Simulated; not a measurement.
# O2Sm2Ru, a composed functional +U: a self-consistent calculation at fixed positions

Program: an electronic-structure code (development build), plane waves with its own PAW datasets. The cell is a known structure type with other elements put in, at an estimated volume. It was generated, and needn't be a real material.

## Input

Lengths are in Å, energies in eV and positions fractional. Keys for the starting density, mixing and convergence are left out.

```yaml
crystal:
  lattice:
    - [0.0, 3.794154, 0.0]
    - [3.794154, 0.0, 0.0]
    - [1.897077, 1.897077, -6.00443]
  atoms:
    - { symbol: O, position: [0.25, 0.75, 0.5] }
    - { symbol: O, position: [0.75, 0.25, 0.5] }
    - { symbol: Sm, position: [0.33996, 0.33996, 0.32008] }
    - { symbol: Sm, position: [0.66004, 0.66004, 0.67992] }
    - { symbol: Ru, position: [0.0, 0.0, 0.0] }
kpoints:
  mp_grid: { grid: [5, 5, 3], shift: [0.0, 0.0, 0.5] }
magnetization:
  spin_polarized: false
scf:
  occupations: { method: fermi_dirac }
hamiltonian:
  pseudopotentials: { kind: paw }
  xc: { exchange: r2scan, correlation: pbe }
  hubbard:
    projectors: atomic
    sites:
      - { species: Ru, l: d, u_eff: 2.36 }
      - { species: Sm, l: f, u_eff: 6.02 }
      - { species: O, l: p, u_eff: 6.17 }
basis:
  ecutwfc: 500
```

## Result

- Free energy: -23526.9989 eV per cell, -4705.3998 eV per atom (its zero depends on the PAW datasets)
- Energy extrapolated to zero smearing: -23526.8803 eV per cell
- Valence electrons: 60
- k-points at the start of the run: 38 (the crystal's symmetry wasn't imposed)
- Spin: not polarised

Electrons near each atom are the smooth valence density's integral over a sphere (radii in Å: O 0.95, Sm 1.40, Ru 1.40). The spheres may overlap, only waves up to 11 Å⁻¹ are summed, and the values aren't ionic charges.

| Atom | Electrons |
|---|---|
| O 1 | 5.95 |
| O 2 | 5.95 |
| Sm 3 | 14.02 |
| Sm 4 | 14.02 |
| Ru 5 | 14.81 |

Eigenvalues of the Hubbard occupation matrices (for one spin):

- O 1 2p: 0.94 0.94 0.95
- O 2 2p: 0.94 0.94 0.95
- Sm 3 4f: 0.01 0.01 0.01 0.01 0.74 0.98 0.99
- Sm 4 4f: 0.01 0.01 0.01 0.01 0.74 0.98 0.99
- Ru 5 4d: 0.23 0.78 0.97 0.98 0.99

Long-wave Fourier components of the smooth valence density, as its integral over the cell times exp(-iG·r), in electrons:

| h k l | d, Å | Re | Im |
|---|---|---|---|
| 0 0 1 | 6.004 | -8.75 | 0.00 |
| 0 1 0 | 3.618 | 0.23 | 0.00 |
| 0 1 1 | 3.618 | 0.17 | 0.00 |
| 1 0 0 | 3.618 | 0.16 | 0.00 |
| 1 0 1 | 3.618 | 0.15 | 0.00 |
| 0 0 2 | 3.002 | 8.08 | 0.00 |
| 0 1 2 | 2.754 | 25.0 | 0.00 |
| 0 1 -1 | 2.754 | 25.0 | 0.00 |
| 1 0 2 | 2.754 | 24.9 | 0.00 |
| 1 0 -1 | 2.754 | 24.9 | 0.00 |
| 1 1 1 | 2.683 | 15.4 | 0.00 |
| 1 -1 0 | 2.683 | 15.4 | 0.00 |
| 1 1 0 | 2.450 | 9.82 | 0.00 |
| 1 1 2 | 2.450 | 9.82 | 0.00 |

This state isn't known to be the ground state.
